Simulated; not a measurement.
# Si7C8, r2SCAN: a self-consistent calculation at fixed positions

Program: an electronic-structure code (development build), plane waves with its own PAW datasets. The cell is a crystal's, with a point defect. It was generated, and needn't be a real material.

## Input

Lengths are in Å, energies in eV and positions fractional. Keys for the starting density, mixing and convergence are left out.

```yaml
crystal:
  lattice:
    - [0.0, 4.40899825, 4.40899825]
    - [4.40899825, 0.0, 4.40899825]
    - [4.40899825, 4.40899825, 0.0]
  atoms:
    - { symbol: Si, position: [0.0, 0.0, 0.5] }
    - { symbol: Si, position: [0.0, 0.5, 0.0] }
    - { symbol: Si, position: [0.0, 0.5, 0.5] }
    - { symbol: Si, position: [0.5, 0.0, 0.0] }
    - { symbol: Si, position: [0.5, 0.0, 0.5] }
    - { symbol: Si, position: [0.5, 0.5, 0.0] }
    - { symbol: Si, position: [0.5, 0.5, 0.5] }
    - { symbol: C, position: [0.125, 0.125, 0.125], spin: 0.75 }
    - { symbol: C, position: [0.125, 0.125, 0.625], spin: 0.75 }
    - { symbol: C, position: [0.125, 0.625, 0.125], spin: 0.75 }
    - { symbol: C, position: [0.125, 0.625, 0.625] }
    - { symbol: C, position: [0.625, 0.125, 0.125], spin: 0.75 }
    - { symbol: C, position: [0.625, 0.125, 0.625] }
    - { symbol: C, position: [0.625, 0.625, 0.125] }
    - { symbol: C, position: [0.625, 0.625, 0.625] }
kpoints:
  mp_grid: { grid: [4, 4, 4], shift: [0.0, 0.0, 0.0] }
magnetization:
  spin_polarized: true
scf:
  occupations: { method: fermi_dirac, width: 0.0213 }
hamiltonian:
  pseudopotentials: { kind: paw }
  xc: r2scan
basis:
  ecutwfc: 500
total_charge: -1
```

## Result

- Free energy: -6475.1853 eV per cell, -431.6790 eV per atom (its zero depends on the PAW datasets)
- Energy extrapolated to zero smearing: -6475.1828 eV per cell
- Valence electrons: 61
- k-points at the start of the run: 8
- Spin: collinear
- Total spin moment of the cell: about 1.5 μB

Electrons near each atom are the smooth valence density's integral over a sphere (radii in Å: Si 1.40, C 1.06). The spheres may overlap, only waves up to 11 Å⁻¹ are summed, and the values aren't ionic charges. The spin moments are the program's own, from other spheres that don't overlap.

| Atom | Electrons | Spin moment, μB |
|---|---|---|
| Si 1 | 4.42 | 0.00 |
| Si 2 | 4.42 | 0.00 |
| Si 3 | 4.42 | 0.00 |
| Si 4 | 4.42 | 0.00 |
| Si 5 | 4.42 | 0.00 |
| Si 6 | 4.42 | 0.00 |
| Si 7 | 4.42 | 0.00 |
| C 8 | 3.93 | 0.24 |
| C 9 | 3.93 | 0.24 |
| C 10 | 3.93 | 0.24 |
| C 11 | 4.24 | 0.00 |
| C 12 | 3.93 | 0.24 |
| C 13 | 4.24 | 0.00 |
| C 14 | 4.24 | 0.00 |
| C 15 | 4.24 | 0.00 |

Long-wave Fourier components of the smooth valence density, as its integral over the cell times exp(-iG·r), in electrons:

| h k l | d, Å | Re | Im |
|---|---|---|---|
| 0 0 1 | 5.091 | -2.42 | 0.00 |
| 0 1 0 | 5.091 | -2.42 | 0.00 |
| 1 0 0 | 5.091 | -2.42 | 0.00 |
| 1 1 1 | 5.091 | -2.42 | 0.00 |
| 0 1 1 | 4.409 | -2.08 | 0.00 |
| 1 0 1 | 4.409 | -2.08 | 0.00 |
| 1 1 0 | 4.409 | -2.08 | 0.00 |
| 1 2 1 | 3.118 | -1.11 | 0.00 |
| 2 1 1 | 3.118 | -1.11 | 0.00 |
| 0 1 -1 | 3.118 | -1.11 | 0.00 |
| 1 0 -1 | 3.118 | -1.11 | 0.00 |
| 1 1 2 | 3.118 | -1.11 | 0.00 |
| 1 -1 0 | 3.118 | -1.11 | 0.00 |
| 0 1 2 | 2.659 | -0.58 | 0.15 |

This state isn't known to be the ground state.
